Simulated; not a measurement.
# MnV, a composed functional: a self-consistent calculation at fixed positions

Program: an electronic-structure code (development build), plane waves with its own PAW datasets. The cell is strained, with displaced atoms. It was generated, and needn't be a real material.

## Input

Lengths are in Å, energies in eV and positions fractional. Keys for the starting density, mixing and convergence are left out.

```yaml
crystal:
  lattice:
    - [2.969467, 0.050674, 0.064012]
    - [0.050674, 2.897551, 0.004605]
    - [0.064012, 0.004605, 2.796739]
  atoms:
    - { symbol: Mn, position: [0.036304, 0.012264, 0.117972] }
    - { symbol: V, position: [0.517986, 0.511075, 0.462808] }
kpoints:
  mp_grid: { grid: [6, 6, 6], shift: [0.0, 0.0, 0.0] }
magnetization:
  spin_polarized: false
scf:
  occupations: { method: fermi_dirac }
  lower_state_search: "off"
hamiltonian:
  pseudopotentials: { kind: paw }
  xc: { exchange: r2scan, correlation: pbesol }
basis:
  ecutwfc: 500
```

## Result

- Free energy: -6828.0731 eV per cell, -3414.0365 eV per atom (its zero depends on the PAW datasets)
- Energy extrapolated to zero smearing: -6828.0577 eV per cell
- Valence electrons: 28
- k-points at the start of the run: 112
- Spin: not polarised

Electrons near each atom are the smooth valence density's integral over a sphere (radii in Å: Mn 1.40, V 1.40). The spheres may overlap, only waves up to 11 Å⁻¹ are summed, and the values aren't ionic charges.

| Atom | Electrons |
|---|---|
| Mn 1 | 15.25 |
| V 2 | 12.81 |

Long-wave Fourier components of the smooth valence density, as its integral over the cell times exp(-iG·r), in electrons:

| h k l | d, Å | Re | Im |
|---|---|---|---|
| 1 0 0 | 2.966 | 1.91 | -1.43 |
| 0 1 0 | 2.896 | 2.10 | -0.22 |
| 0 0 1 | 2.795 | -0.37 | -8.63 |
| 1 1 0 | 2.109 | 13.4 | -3.44 |
| 1 0 1 | 2.081 | 10.2 | -5.67 |
| 1 -1 0 | 2.037 | 13.2 | -1.38 |
| 0 1 1 | 2.013 | 10.7 | -4.53 |
| 0 1 -1 | 2.009 | 11.3 | 2.91 |
| 1 0 -1 | 1.990 | 11.7 | 1.72 |
| 1 1 1 | 1.711 | -1.50 | -5.59 |
| 1 -1 1 | 1.669 | -0.59 | -5.48 |
| 1 1 -1 | 1.657 | 1.37 | 4.28 |
| 1 -1 -1 | 1.624 | 0.71 | 4.35 |
| 2 0 0 | 1.483 | 8.02 | -3.02 |

This state isn't known to be the ground state.
